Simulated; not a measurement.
# Sc6Sb2Fe, a composed functional: a self-consistent calculation at fixed positions

Program: an electronic-structure code (development build), plane waves with its own PAW datasets. The cell matches entry 1531851 of the Crystallography Open Database, at 1.020 times its volume per atom.

## Input

Lengths are in Å, energies in eV and positions fractional. Keys for the starting density, mixing and convergence are left out.

```yaml
crystal:
  lattice:
    - [3.818964, 6.614635, 0.0]
    - [-3.818964, 6.614635, 0.0]
    - [0.0, 0.0, 3.963427]
  atoms:
    - { symbol: Sc, position: [0.234, 0.766, 0.0] }
    - { symbol: Sc, position: [0.766, 0.0, 0.0] }
    - { symbol: Sc, position: [0.0, 0.234, 0.0] }
    - { symbol: Sb, position: [0.3333, 0.3334, 0.0] }
    - { symbol: Sb, position: [0.6667, 0.6666, 0.0] }
    - { symbol: Sc, position: [0.605, 0.395, 0.5] }
    - { symbol: Sc, position: [0.395, 0.0, 0.5] }
    - { symbol: Sc, position: [0.0, 0.605, 0.5] }
    - { symbol: Fe, position: [0.0, 0.0, 0.5] }
kpoints:
  mp_grid: { grid: [3, 3, 5], shift: [0.0, 0.0, 0.5] }
magnetization:
  spin_polarized: false
scf:
  occupations: { method: cold, width: 0.195 }
  lower_state_search: "off"
hamiltonian:
  pseudopotentials: { kind: paw }
  xc:
    exchange: { pbe: { weight: 1.0, kappa: 1.245, mu: 0.2599 } }
    correlation: { pbe: { weight: 1.0, beta: 0.0787 } }
basis:
  ecutwfc: 420
```

## Result

- Free energy: -30443.5408 eV per cell, -3382.6156 eV per atom (its zero depends on the PAW datasets)
- Energy extrapolated to zero smearing: -30443.5308 eV per cell
- Valence electrons: 112
- k-points at the start of the run: 12
- Spin: not polarised

Electrons near each atom are the smooth valence density's integral over a sphere (radii in Å: Sc 1.40, Sb 1.40, Fe 1.40). The spheres may overlap, only waves up to 11 Å⁻¹ are summed, and the values aren't ionic charges.

| Atom | Electrons |
|---|---|
| Sc 1 | 9.59 |
| Sc 2 | 9.59 |
| Sc 3 | 9.59 |
| Sb 4 | 13.30 |
| Sb 5 | 13.30 |
| Sc 6 | 9.44 |
| Sc 7 | 9.44 |
| Sc 8 | 9.44 |
| Fe 9 | 15.69 |

Long-wave Fourier components of the smooth valence density, as its integral over the cell times exp(-iG·r), in electrons:

| h k l | d, Å | Re | Im |
|---|---|---|---|
| 0 1 0 | 6.615 | 7.68 | 0.00 |
| 1 0 0 | 6.615 | 7.69 | 0.00 |
| 1 1 0 | 6.615 | 7.69 | 0.00 |
| 0 0 1 | 3.963 | 8.52 | 0.00 |
| 1 2 0 | 3.819 | 18.3 | -3.01 |
| 1 -1 0 | 3.819 | 18.3 | -3.01 |
| 2 1 0 | 3.819 | 18.3 | 3.01 |
| 0 1 1 | 3.400 | -9.71 | 0.00 |
| 0 1 -1 | 3.400 | -9.71 | 0.00 |
| 1 0 1 | 3.400 | -9.69 | 0.00 |
| 1 0 -1 | 3.400 | -9.69 | 0.00 |
| 1 1 1 | 3.400 | -9.69 | 0.00 |
| 1 1 -1 | 3.400 | -9.69 | 0.00 |
| 0 2 0 | 3.307 | 6.03 | 0.00 |

This state isn't known to be the ground state.
